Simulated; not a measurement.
# Sn2Al4, PBE: a self-consistent calculation at fixed positions

Program: an electronic-structure code (development build), plane waves with its own PAW datasets. The cell is a known structure type with other elements put in, then strained and with its atoms displaced. It was generated, and needn't be a real material.

## Input

Lengths are in Å, energies in eV and positions fractional. Keys for the starting density, mixing and convergence are left out.

```yaml
crystal:
  lattice:
    - [1.6e-05, 3.288861, 3.248657]
    - [3.434143, -0.081917, 3.330589]
    - [3.436226, 3.372877, -0.084001]
  atoms:
    - { symbol: Sn, position: [0.022938, 0.979881, 0.04006] }
    - { symbol: Sn, position: [0.270626, 0.249445, 0.249856] }
    - { symbol: Al, position: [0.637805, 0.5967, 0.636976] }
    - { symbol: Al, position: [0.137342, 0.606676, 0.636702] }
    - { symbol: Al, position: [0.629967, 0.629317, 0.097068] }
    - { symbol: Al, position: [0.633689, 0.147838, 0.614009] }
kpoints:
  mp_grid: { grid: [5, 5, 5], shift: [0.5, 0.0, 0.0] }
magnetization:
  spin_polarized: false
scf:
  occupations: { method: fermi_dirac }
  lower_state_search: "off"
hamiltonian:
  pseudopotentials: { kind: paw }
  xc: pbe
basis:
  ecutwfc: 420
```

## Result

- Free energy: -14189.2588 eV per cell, -2364.8765 eV per atom (its zero depends on the PAW datasets)
- Energy extrapolated to zero smearing: -14189.2200 eV per cell
- Valence electrons: 40
- k-points at the start of the run: 63
- Spin: not polarised

Electrons near each atom are the smooth valence density's integral over a sphere (radii in Å: Sn 1.40, Al 1.40). The spheres may overlap, only waves up to 11 Å⁻¹ are summed, and the values aren't ionic charges.

| Atom | Electrons |
|---|---|
| Sn 1 | 12.80 |
| Sn 2 | 12.80 |
| Al 3 | 3.20 |
| Al 4 | 3.18 |
| Al 5 | 3.17 |
| Al 6 | 3.14 |

Long-wave Fourier components of the smooth valence density, as its integral over the cell times exp(-iG·r), in electrons:

| h k l | d, Å | Re | Im |
|---|---|---|---|
| 0 0 1 | 3.968 | 8.12 | -10.4 |
| 0 1 0 | 3.965 | 7.76 | -7.33 |
| 1 0 0 | 3.835 | 6.81 | -9.37 |
| 1 1 1 | 3.835 | 8.94 | 5.49 |
| 0 1 1 | 3.435 | 0.01 | -1.19 |
| 1 0 1 | 3.369 | -0.74 | -2.32 |
| 1 1 0 | 3.329 | 0.26 | 0.94 |
| 0 1 -1 | 2.429 | 12.9 | 2.65 |
| 1 1 2 | 2.406 | 12.3 | -4.17 |
| 1 -1 0 | 2.405 | 12.9 | -2.69 |
| 1 0 -1 | 2.391 | 13.0 | -0.12 |
| 1 2 1 | 2.390 | 13.0 | -1.66 |
| 2 1 1 | 2.311 | 11.9 | -4.10 |
| 0 1 2 | 2.072 | 4.85 | 3.24 |

This state isn't known to be the ground state.
